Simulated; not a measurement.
# CaCd2, r2SCAN: a self-consistent calculation at fixed positions

Program: an electronic-structure code (development build), plane waves with its own PAW datasets. The cell is a known structure type with other elements put in, at an estimated volume. It was generated, and needn't be a real material.

## Input

Lengths are in Å, energies in eV and positions fractional. Keys for the starting density, mixing and convergence are left out.

```yaml
crystal:
  lattice:
    - [1.930804, 3.344247, 0.0]
    - [-1.930804, 3.344247, 0.0]
    - [0.0, 0.0, 5.999282]
  atoms:
    - { symbol: Ca, position: [0.0, 0.0, 0.0] }
    - { symbol: Cd, position: [0.33333, 0.33334, 0.25] }
    - { symbol: Cd, position: [0.66667, 0.66666, 0.75] }
kpoints:
  mp_grid: { grid: [5, 5, 3], shift: [0.0, 0.0, 0.0] }
magnetization:
  spin_polarized: false
scf:
  occupations: { method: fermi_dirac }
  lower_state_search: "off"
hamiltonian:
  pseudopotentials: { kind: paw }
  xc: r2scan
basis:
  ecutwfc: 500
```

## Result

- Free energy: -18355.8433 eV per cell, -6118.6144 eV per atom (its zero depends on the PAW datasets)
- Energy extrapolated to zero smearing: -18355.8263 eV per cell
- Valence electrons: 50
- k-points at the start of the run: 12
- Spin: not polarised

Electrons near each atom are the smooth valence density's integral over a sphere (radii in Å: Ca 1.40, Cd 1.40). The spheres may overlap, only waves up to 11 Å⁻¹ are summed, and the values aren't ionic charges.

| Atom | Electrons |
|---|---|
| Ca 1 | 8.84 |
| Cd 2 | 18.85 |
| Cd 3 | 18.85 |

Long-wave Fourier components of the smooth valence density, as its integral over the cell times exp(-iG·r), in electrons:

| h k l | d, Å | Re | Im |
|---|---|---|---|
| 0 0 1 | 5.999 | 8.37 | 0.00 |
| 0 1 0 | 3.344 | -8.35 | 0.00 |
| 1 1 0 | 3.344 | -8.35 | 0.00 |
| 1 0 0 | 3.344 | -8.35 | 0.00 |
| 0 0 2 | 3.000 | -21.2 | 0.00 |
| 0 1 1 | 2.921 | -17.4 | 0.00 |
| 0 1 -1 | 2.921 | 28.2 | 0.00 |
| 1 1 1 | 2.921 | 28.2 | 0.00 |
| 1 1 -1 | 2.921 | -17.4 | 0.00 |
| 1 0 1 | 2.921 | -17.4 | 0.00 |
| 1 0 -1 | 2.921 | 28.2 | 0.00 |
| 0 1 2 | 2.233 | 14.6 | 0.00 |
| 0 1 -2 | 2.233 | 14.8 | 0.00 |
| 1 1 2 | 2.233 | 14.8 | 0.00 |

This state isn't known to be the ground state.
